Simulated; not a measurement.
# KTbS2, r2SCAN with spin-orbit coupling: a self-consistent calculation at fixed positions

Program: an electronic-structure code (development build), plane waves with its own PAW datasets. The cell is strained, with displaced atoms. It was generated, and needn't be a real material.

## Input

Lengths are in Å, energies in eV and positions fractional. Keys for the starting density, mixing and convergence are left out.

```yaml
crystal:
  lattice:
    - [3.901681, 0.030626, 0.029953]
    - [-1.924318, 3.458717, 0.041531]
    - [-1.888078, 1.260159, 7.374395]
  atoms:
    - { symbol: K, position: [0.002126, 0.009249, 1.0e-06] }
    - { symbol: Tb, position: [0.51099, 0.498654, 0.500773], spin: 6, spin_axis: [0.17615, 0.16754, 0.97] }
    - { symbol: S, position: [0.231178, 0.751126, 0.703933] }
    - { symbol: S, position: [0.76461, 0.250902, 0.284481] }
kpoints:
  mp_grid: { grid: [5, 5, 3], shift: [0.5, 0.5, 0.0] }
magnetization:
  noncollinear: true
  spin_orbit: true
scf:
  occupations: { method: fermi_dirac, width: 0.0302 }
hamiltonian:
  pseudopotentials: { kind: paw_fr }
  xc: r2scan
basis:
  ecutwfc: 500
```

## Result

- Free energy: -13298.9574 eV per cell, -3324.7394 eV per atom (its zero depends on the PAW datasets)
- Energy extrapolated to zero smearing: -13298.9574 eV per cell
- Valence electrons: 40
- k-points at the start of the run: 75
- Spin: spinor wavefunctions
- Total spin moment of the cell: about (1.1, 1.0, 5.8) μB

Electrons near each atom are the smooth valence density's integral over a sphere (radii in Å: K 1.40, Tb 1.40, S 1.32). The spheres may overlap, only waves up to 11 Å⁻¹ are summed, and the values aren't ionic charges. The spin moments are the program's own, under a smooth weight round each atom that overlaps its neighbours', so an atom can show some of a neighbour's spin and they needn't add up to the total.

| Atom | Electrons | Spin moment (x, y, z), μB |
|---|---|---|
| K 1 | 7.88 | 0.00, 0.00, 0.00 |
| Tb 2 | 16.67 | 1.01, 0.96, 5.55 |
| S 3 | 5.45 | 0.00, 0.00, 0.00 |
| S 4 | 5.43 | 0.00, 0.00, 0.00 |

Long-wave Fourier components of the smooth valence density, as its integral over the cell times exp(-iG·r), in electrons:

| h k l | d, Å | Re | Im |
|---|---|---|---|
| 0 0 1 | 7.367 | -11.8 | -0.03 |
| 0 0 2 | 3.683 | 12.7 | -0.59 |
| 0 1 0 | 3.414 | -6.92 | -0.43 |
| 1 0 0 | 3.398 | -6.17 | 0.80 |
| 0 1 1 | 3.343 | 11.7 | -0.47 |
| 1 -1 -1 | 3.342 | -5.83 | 1.13 |
| 1 0 -1 | 3.244 | 11.5 | -0.72 |
| 1 -1 0 | 3.229 | 11.4 | -0.82 |
| 1 0 1 | 2.948 | 21.2 | -0.65 |
| 0 1 -1 | 2.898 | 21.0 | -0.35 |
| 1 -1 -2 | 2.887 | 20.6 | -0.79 |
| 0 1 2 | 2.774 | -3.84 | -0.10 |
| 1 -1 1 | 2.681 | -4.40 | 1.16 |
| 1 0 -2 | 2.670 | -4.24 | 0.46 |

This state isn't known to be the ground state. An open f shell has many self-consistent states, and a run often ends in a higher one.
